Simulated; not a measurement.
# NBa2H, PBE: a self-consistent calculation at fixed positions

Program: an electronic-structure code (development build), plane waves with its own PAW datasets. The cell is disordered. It was generated, and needn't be a real material.

## Input

Lengths are in Å, energies in eV and positions fractional. Keys for the starting density, mixing and convergence are left out.

```yaml
crystal:
  lattice:
    - [4.392036, -0.283425, -0.566337]
    - [-0.584403, 5.168881, 0.369258]
    - [-0.430911, -0.616056, 4.477874]
  atoms:
    - { symbol: "N", position: [0.429948, 0.271838, 0.598021] }
    - { symbol: Ba, position: [0.794331, 0.367181, 0.180195] }
    - { symbol: Ba, position: [0.294215, 0.784617, 0.802641] }
    - { symbol: H, position: [0.710398, 0.551029, 0.674149] }
kpoints:
  mp_grid: { grid: [4, 4, 4], shift: [0.0, 0.5, 0.5] }
magnetization:
  spin_polarized: false
scf:
  occupations: { method: fermi_dirac }
  lower_state_search: "off"
hamiltonian:
  pseudopotentials: { kind: paw }
  xc: pbe
basis:
  ecutwfc: 420
```

## Result

- Free energy: -12298.3200 eV per cell, -3074.5800 eV per atom (its zero depends on the PAW datasets)
- Energy extrapolated to zero smearing: -12298.2772 eV per cell
- Valence electrons: 26
- k-points at the start of the run: 32
- Spin: not polarised

Electrons near each atom are the smooth valence density's integral over a sphere (radii in Å: N 1.02, Ba 1.40, H 0.66). The spheres may overlap, only waves up to 11 Å⁻¹ are summed, and the values aren't ionic charges.

| Atom | Electrons |
|---|---|
| N 1 | 4.51 |
| Ba 2 | 7.44 |
| Ba 3 | 7.42 |
| H 4 | 0.61 |

Long-wave Fourier components of the smooth valence density, as its integral over the cell times exp(-iG·r), in electrons:

| h k l | d, Å | Re | Im |
|---|---|---|---|
| 0 1 0 | 5.103 | -4.44 | -2.73 |
| 0 0 1 | 4.418 | 0.25 | 3.59 |
| 1 0 0 | 4.250 | -4.09 | -0.92 |
| 1 -1 0 | 3.643 | -6.12 | -5.85 |
| 0 1 -1 | 3.512 | 4.84 | 0.49 |
| 1 0 -1 | 3.479 | -4.97 | 5.86 |
| 0 1 1 | 3.191 | -4.40 | 5.05 |
| 1 -1 -1 | 2.999 | -4.77 | 1.05 |
| 1 1 0 | 2.986 | 3.51 | -1.83 |
| 1 0 1 | 2.767 | 7.84 | -2.20 |
| 1 1 -1 | 2.764 | 4.47 | -4.06 |
| 1 -1 1 | 2.653 | -2.69 | 2.68 |
| 0 2 0 | 2.551 | -4.80 | 3.80 |
| 1 -2 0 | 2.410 | 3.10 | 3.27 |

This state isn't known to be the ground state.
